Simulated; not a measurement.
# Hg2FeCl7PdRb2, BLYP: a self-consistent calculation at fixed positions

Program: an electronic-structure code (development build), plane waves with its own PAW datasets. The cell is a crystal's, with a point defect. It was generated, and needn't be a real material.

## Input

Lengths are in Å, energies in eV and positions fractional. Keys for the starting density, mixing and convergence are left out.

```yaml
crystal:
  lattice:
    - [5.560018, 3.461393, -0.086078]
    - [5.434405, -3.250499, -0.045153]
    - [3.329917, 0.117319, -9.027437]
  atoms:
    - { symbol: Hg, position: [0.120204, 0.135378, 0.606554] }
    - { symbol: Hg, position: [0.885313, 0.852393, 0.394732] }
    - { symbol: Fe, position: [0.927064, 0.927656, 0.687623] }
    - { symbol: Cl, position: [0.083751, 0.078787, 0.306795] }
    - { symbol: Cl, position: [0.880886, 0.375031, 0.864944] }
    - { symbol: Cl, position: [0.625704, 0.113654, 0.139971] }
    - { symbol: Cl, position: [0.087922, 0.635466, 0.144556] }
    - { symbol: Cl, position: [0.362831, 0.917688, 0.863974] }
    - { symbol: Pd, position: [0.008157, 0.99829, 0.001657] }
    - { symbol: Rb, position: [0.377243, 0.361533, 0.828296] }
    - { symbol: Rb, position: [0.615084, 0.624752, 0.167066] }
    - { symbol: Cl, position: [0.367513, 0.334705, 0.492114] }
    - { symbol: Cl, position: [0.646846, 0.667054, 0.503483] }
kpoints:
  mp_grid: { grid: [3, 3, 2], shift: [0.5, 0.5, 0.5] }
magnetization:
  spin_polarized: false
scf:
  occupations: { method: fermi_dirac }
  lower_state_search: "off"
hamiltonian:
  pseudopotentials: { kind: paw }
  xc: blyp
basis:
  ecutwfc: 420
```

## Result

- Free energy: -53312.9963 eV per cell, -4100.9997 eV per atom (its zero depends on the PAW datasets)
- Energy extrapolated to zero smearing: -53312.7048 eV per cell
- Valence electrons: 141
- k-points at the start of the run: 9
- Spin: not polarised

Electrons near each atom are the smooth valence density's integral over a sphere (radii in Å: Hg 1.40, Fe 1.40, Cl 1.28, Pd 1.40, Rb 1.40). The spheres may overlap, only waves up to 11 Å⁻¹ are summed, and the values aren't ionic charges.

| Atom | Electrons |
|---|---|
| Hg 1 | 19.00 |
| Hg 2 | 18.83 |
| Fe 3 | 15.74 |
| Cl 4 | 6.34 |
| Cl 5 | 6.30 |
| Cl 6 | 6.27 |
| Cl 7 | 6.33 |
| Cl 8 | 6.37 |
| Pd 9 | 17.63 |
| Rb 10 | 7.50 |
| Rb 11 | 7.47 |
| Cl 12 | 6.28 |
| Cl 13 | 6.32 |

Long-wave Fourier components of the smooth valence density, as its integral over the cell times exp(-iG·r), in electrons:

| h k l | d, Å | Re | Im |
|---|---|---|---|
| 0 0 1 | 8.987 | -9.17 | 7.56 |
| 1 0 0 | 5.698 | 42.7 | 2.78 |
| 0 1 0 | 5.537 | 41.4 | 3.32 |
| 1 1 1 | 5.356 | 26.6 | 0.99 |
| 1 0 1 | 5.340 | 6.76 | 5.07 |
| 0 1 1 | 5.153 | 11.8 | 5.86 |
| 1 1 0 | 5.133 | 18.6 | 5.72 |
| 0 0 2 | 4.493 | 8.99 | -6.43 |
| 1 0 -1 | 4.415 | -20.3 | -8.34 |
| 0 1 -1 | 4.370 | -21.3 | -10.6 |
| 1 1 2 | 4.205 | -7.88 | -11.2 |
| 1 0 2 | 3.950 | -0.23 | -8.05 |
| 1 1 -1 | 3.898 | 2.59 | -8.47 |
| 0 1 2 | 3.850 | -2.23 | -7.83 |

This state isn't known to be the ground state.
